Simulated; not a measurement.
# Cs2Hf2S2, a composed functional: a self-consistent calculation at fixed positions

Program: an electronic-structure code (development build), plane waves with its own PAW datasets. The cell is a known structure type with other elements put in, then strained and with its atoms displaced. It was generated, and needn't be a real material.

## Input

Lengths are in Å, energies in eV and positions fractional. Keys for the starting density, mixing and convergence are left out.

```yaml
crystal:
  lattice:
    - [2.939645, 4.873804, -0.015996]
    - [-2.871001, 4.834172, -0.00062]
    - [-0.025252, -0.015756, 9.440924]
  atoms:
    - { symbol: Cs, position: [0.999903, 0.996075, 0.994053] }
    - { symbol: Cs, position: [0.008999, 0.007779, 0.503376] }
    - { symbol: Hf, position: [0.687603, 0.647088, 0.249066] }
    - { symbol: Hf, position: [0.335734, 0.327225, 0.747804] }
    - { symbol: S, position: [0.33553, 0.333276, 0.24847] }
    - { symbol: S, position: [0.681156, 0.660805, 0.752369] }
kpoints:
  mp_grid: { grid: [4, 4, 2], shift: [0.0, 0.0, 0.5] }
magnetization:
  spin_polarized: false
scf:
  occupations: { method: fermi_dirac, width: 0.0199 }
  lower_state_search: "off"
hamiltonian:
  pseudopotentials: { kind: paw }
  xc:
    exchange: { pbe: { weight: 1.0, kappa: 1.098, mu: 0.1207 } }
    correlation: lda
basis:
  ecutwfc: 420
```

## Result

- Free energy: -44400.1918 eV per cell, -7400.0320 eV per atom (its zero depends on the PAW datasets)
- Energy extrapolated to zero smearing: -44400.1798 eV per cell
- Valence electrons: 82
- k-points at the start of the run: 16
- Spin: not polarised

Electrons near each atom are the smooth valence density's integral over a sphere (radii in Å: Cs 1.40, Hf 1.40, S 1.32). The spheres may overlap, only waves up to 11 Å⁻¹ are summed, and the values aren't ionic charges.

| Atom | Electrons |
|---|---|
| Cs 1 | 6.69 |
| Cs 2 | 6.69 |
| Hf 3 | 23.55 |
| Hf 4 | 23.56 |
| S 5 | 5.05 |
| S 6 | 5.05 |

Long-wave Fourier components of the smooth valence density, as its integral over the cell times exp(-iG·r), in electrons:

| h k l | d, Å | Re | Im |
|---|---|---|---|
| 0 0 1 | 9.441 | -0.06 | 0.46 |
| 1 0 0 | 5.016 | -12.4 | 1.35 |
| 0 1 0 | 4.955 | -16.7 | -2.13 |
| 1 1 0 | 4.854 | -15.8 | -0.46 |
| 0 0 2 | 4.720 | -40.4 | -0.61 |
| 1 0 -1 | 4.441 | -29.8 | 2.73 |
| 1 0 1 | 4.418 | 29.9 | -1.37 |
| 0 1 1 | 4.393 | 27.9 | 3.76 |
| 0 1 -1 | 4.383 | -27.8 | -2.26 |
| 1 1 -1 | 4.322 | 28.5 | 0.51 |
| 1 1 1 | 4.311 | -28.3 | 0.08 |
| 1 0 -2 | 3.449 | 27.8 | -2.07 |
| 1 0 2 | 3.427 | 26.9 | -1.14 |
| 0 1 2 | 3.423 | 30.3 | 2.06 |

This state isn't known to be the ground state.
